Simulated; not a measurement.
# Fe4Cr4P4, PBE: a self-consistent calculation at fixed positions

Program: an electronic-structure code (development build), plane waves with its own PAW datasets. The cell matches entry 9013159 of the Crystallography Open Database, at 0.987 times its volume per atom.

## Input

Lengths are in Å, energies in eV and positions fractional. Keys for the starting density, mixing and convergence are left out.

```yaml
crystal:
  lattice:
    - [5.80762, 0.0, 0.0]
    - [0.0, 3.553471, 0.0]
    - [0.0, 0.0, 6.62903]
  atoms:
    - { symbol: Fe, position: [0.1448, 0.25, 0.5613] }
    - { symbol: Fe, position: [0.3552, 0.75, 0.0613] }
    - { symbol: Fe, position: [0.6448, 0.25, 0.9387] }
    - { symbol: Fe, position: [0.8552, 0.75, 0.4387] }
    - { symbol: Cr, position: [0.0272, 0.25, 0.1715] }
    - { symbol: Cr, position: [0.4728, 0.75, 0.6715] }
    - { symbol: Cr, position: [0.5272, 0.25, 0.3285] }
    - { symbol: Cr, position: [0.9728, 0.75, 0.8285] }
    - { symbol: P, position: [0.7667, 0.25, 0.6237] }
    - { symbol: P, position: [0.7333, 0.75, 0.1237] }
    - { symbol: P, position: [0.2667, 0.25, 0.8763] }
    - { symbol: P, position: [0.2333, 0.75, 0.3763] }
kpoints:
  mp_grid: { grid: [3, 5, 3], shift: [0.0, 0.5, 0.0] }
magnetization:
  spin_polarized: false
scf:
  occupations: { method: fermi_dirac }
  lower_state_search: "off"
hamiltonian:
  pseudopotentials: { kind: paw }
  xc: pbe
basis:
  ecutwfc: 420
```

## Result

- Free energy: -34462.1581 eV per cell, -2871.8465 eV per atom (its zero depends on the PAW datasets)
- Energy extrapolated to zero smearing: -34461.9270 eV per cell
- Valence electrons: 140
- k-points at the start of the run: 12
- Spin: not polarised

Electrons near each atom are the smooth valence density's integral over a sphere (radii in Å: Fe 1.40, Cr 1.40, P 1.39). The spheres may overlap, only waves up to 11 Å⁻¹ are summed, and the values aren't ionic charges.

| Atom | Electrons |
|---|---|
| Fe 1 | 16.65 |
| Fe 2 | 16.65 |
| Fe 3 | 16.65 |
| Fe 4 | 16.65 |
| Cr 5 | 13.65 |
| Cr 6 | 13.65 |
| Cr 7 | 13.65 |
| Cr 8 | 13.65 |
| P 9 | 5.51 |
| P 10 | 5.51 |
| P 11 | 5.51 |
| P 12 | 5.51 |

Long-wave Fourier components of the smooth valence density, as its integral over the cell times exp(-iG·r), in electrons:

| h k l | d, Å | Re | Im |
|---|---|---|---|
| 1 0 1 | 4.368 | -10.4 | 0.00 |
| 1 0 -1 | 4.368 | -10.4 | 0.00 |
| 0 0 2 | 3.314 | 13.0 | 0.00 |
| 0 1 1 | 3.132 | -10.8 | 0.00 |
| 0 1 -1 | 3.132 | 10.8 | 0.00 |
| 2 0 0 | 2.904 | 17.0 | 0.00 |
| 1 0 2 | 2.879 | -23.5 | 0.00 |
| 1 0 -2 | 2.879 | 23.5 | 0.00 |
| 1 1 1 | 2.757 | 24.9 | 0.00 |
| 1 1 -1 | 2.757 | 24.9 | 0.00 |
| 1 -1 1 | 2.757 | -24.9 | 0.00 |
| 1 -1 -1 | 2.757 | -24.9 | 0.00 |
| 2 0 1 | 2.660 | 4.61 | 0.00 |
| 2 0 -1 | 2.660 | -4.61 | 0.00 |

This state isn't known to be the ground state.
